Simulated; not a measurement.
# Se2Na2Os2, a composed functional: a self-consistent calculation at fixed positions

Program: an electronic-structure code (development build), plane waves with its own PAW datasets. The cell is a known structure type with other elements put in, at an estimated volume. It was generated, and needn't be a real material.

## Input

Lengths are in Å, energies in eV and positions fractional. Keys for the starting density, mixing and convergence are left out.

```yaml
crystal:
  lattice:
    - [4.149944, 0.0, 0.0]
    - [0.0, 4.149944, 0.0]
    - [0.0, 0.0, 6.903078]
  atoms:
    - { symbol: Se, position: [0.25, 0.25, 0.723] }
    - { symbol: Se, position: [0.75, 0.75, 0.277] }
    - { symbol: Na, position: [0.25, 0.25, 0.151] }
    - { symbol: Na, position: [0.75, 0.75, 0.849] }
    - { symbol: Os, position: [0.75, 0.25, 0.5] }
    - { symbol: Os, position: [0.25, 0.75, 0.5] }
kpoints:
  mp_grid: { grid: [4, 4, 3], shift: [0.5, 0.5, 0.0] }
magnetization:
  spin_polarized: false
scf:
  occupations: { method: fermi_dirac }
  lower_state_search: "off"
hamiltonian:
  pseudopotentials: { kind: paw }
  xc: { exchange: b88, correlation: pbe }
basis:
  ecutwfc: 420
```

## Result

- Free energy: -36783.1044 eV per cell, -6130.5174 eV per atom (its zero depends on the PAW datasets)
- Energy extrapolated to zero smearing: -36783.0230 eV per cell
- Valence electrons: 82
- k-points at the start of the run: 6
- Spin: not polarised

Electrons near each atom are the smooth valence density's integral over a sphere (radii in Å: Se 1.40, Na 1.40, Os 1.40). The spheres may overlap, only waves up to 11 Å⁻¹ are summed, and the values aren't ionic charges.

| Atom | Electrons |
|---|---|
| Se 1 | 15.20 |
| Se 2 | 15.20 |
| Na 3 | 8.36 |
| Na 4 | 8.36 |
| Os 5 | 14.84 |
| Os 6 | 14.84 |

Long-wave Fourier components of the smooth valence density, as its integral over the cell times exp(-iG·r), in electrons:

| h k l | d, Å | Re | Im |
|---|---|---|---|
| 0 0 1 | 6.903 | -23.9 | 0.00 |
| 0 1 1 | 3.557 | 12.0 | 0.00 |
| 0 1 -1 | 3.557 | -12.0 | 0.00 |
| 1 0 1 | 3.557 | 12.0 | 0.00 |
| 1 0 -1 | 3.557 | -12.0 | 0.00 |
| 0 0 2 | 3.451 | -6.21 | 0.00 |
| 1 1 0 | 2.934 | -16.8 | 0.00 |
| 1 -1 0 | 2.934 | 16.8 | 0.00 |
| 1 1 1 | 2.701 | -20.2 | 0.00 |
| 1 1 -1 | 2.701 | -20.2 | 0.00 |
| 1 -1 1 | 2.701 | 20.2 | 0.00 |
| 1 -1 -1 | 2.701 | 20.2 | 0.00 |
| 0 1 2 | 2.654 | -18.4 | 0.00 |
| 0 1 -2 | 2.654 | 18.4 | 0.00 |

This state isn't known to be the ground state.
